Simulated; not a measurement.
# GaNi2Hf, a composed functional: a self-consistent calculation at fixed positions

Program: an electronic-structure code (development build), plane waves with its own PAW datasets. The cell is a slab in vacuum. It was generated, and needn't be a real material.

## Input

Lengths are in Å, energies in eV and positions fractional. Keys for the starting density, mixing and convergence are left out.

```yaml
crystal:
  lattice:
    - [4.117518, 0.0, 0.0]
    - [1.991632, 3.660766, 0.0]
    - [0.0, 0.0, 11.786087]
  atoms:
    - { symbol: Ga, position: [0.171428, 0.089265, 0.102277] }
    - { symbol: Ni, position: [0.531764, 0.409393, 0.165915], spin: 2.0 }
    - { symbol: Ni, position: [0.795414, 0.881045, 0.02892], spin: 2.0 }
    - { symbol: Hf, position: [0.805535, 0.764044, 0.225659] }
kpoints:
  mp_grid: { grid: [5, 5, 1], shift: [0.5, 0.5, 0.0] }
magnetization:
  spin_polarized: true
scf:
  occupations: { method: methfessel_paxton, width: 0.2827 }
hamiltonian:
  pseudopotentials: { kind: paw }
  xc:
    exchange: { pbe: { weight: 1.0, kappa: 0.52, mu: 0.1658 } }
    correlation: { lyp: 1.0 }
basis:
  ecutwfc: 420
```

## Result

- Free energy: -31009.6827 eV per cell, -7752.4207 eV per atom (its zero depends on the PAW datasets)
- Energy extrapolated to zero smearing: -31009.6774 eV per cell
- Valence electrons: 75
- k-points at the start of the run: 13
- Spin: collinear, with every site's spin moment under 0.01 μB

Electrons near each atom are the smooth valence density's integral over a sphere (radii in Å: Ga 1.40, Ni 1.38, Hf 1.40). The spheres may overlap, only waves up to 11 Å⁻¹ are summed, and the values aren't ionic charges.

| Atom | Electrons |
|---|---|
| Ga 1 | 12.41 |
| Ni 2 | 18.05 |
| Ni 3 | 17.65 |
| Hf 4 | 24.17 |

Long-wave Fourier components of the smooth valence density, as its integral over the cell times exp(-iG·r), in electrons:

| h k l | d, Å | Re | Im |
|---|---|---|---|
| 0 0 1 | 11.786 | 40.2 | -50.9 |
| 0 0 2 | 5.893 | -11.4 | -38.6 |
| 0 0 3 | 3.929 | -14.9 | 0.32 |
| 0 1 0 | 3.661 | 8.45 | 15.9 |
| 1 0 0 | 3.617 | 0.86 | 26.3 |
| 1 1 0 | 3.561 | -10.7 | 16.6 |
| 0 1 1 | 3.496 | 21.7 | 6.59 |
| 0 1 -1 | 3.496 | 0.70 | 2.49 |
| 1 0 1 | 3.458 | 18.9 | 13.5 |
| 1 0 -1 | 3.458 | -15.9 | 8.53 |
| 1 1 1 | 3.409 | 6.21 | 15.4 |
| 1 1 -1 | 3.409 | -11.6 | 2.15 |
| 0 1 2 | 3.110 | 13.7 | -7.37 |
| 0 1 -2 | 3.110 | 18.3 | -4.16 |

This state isn't known to be the ground state.
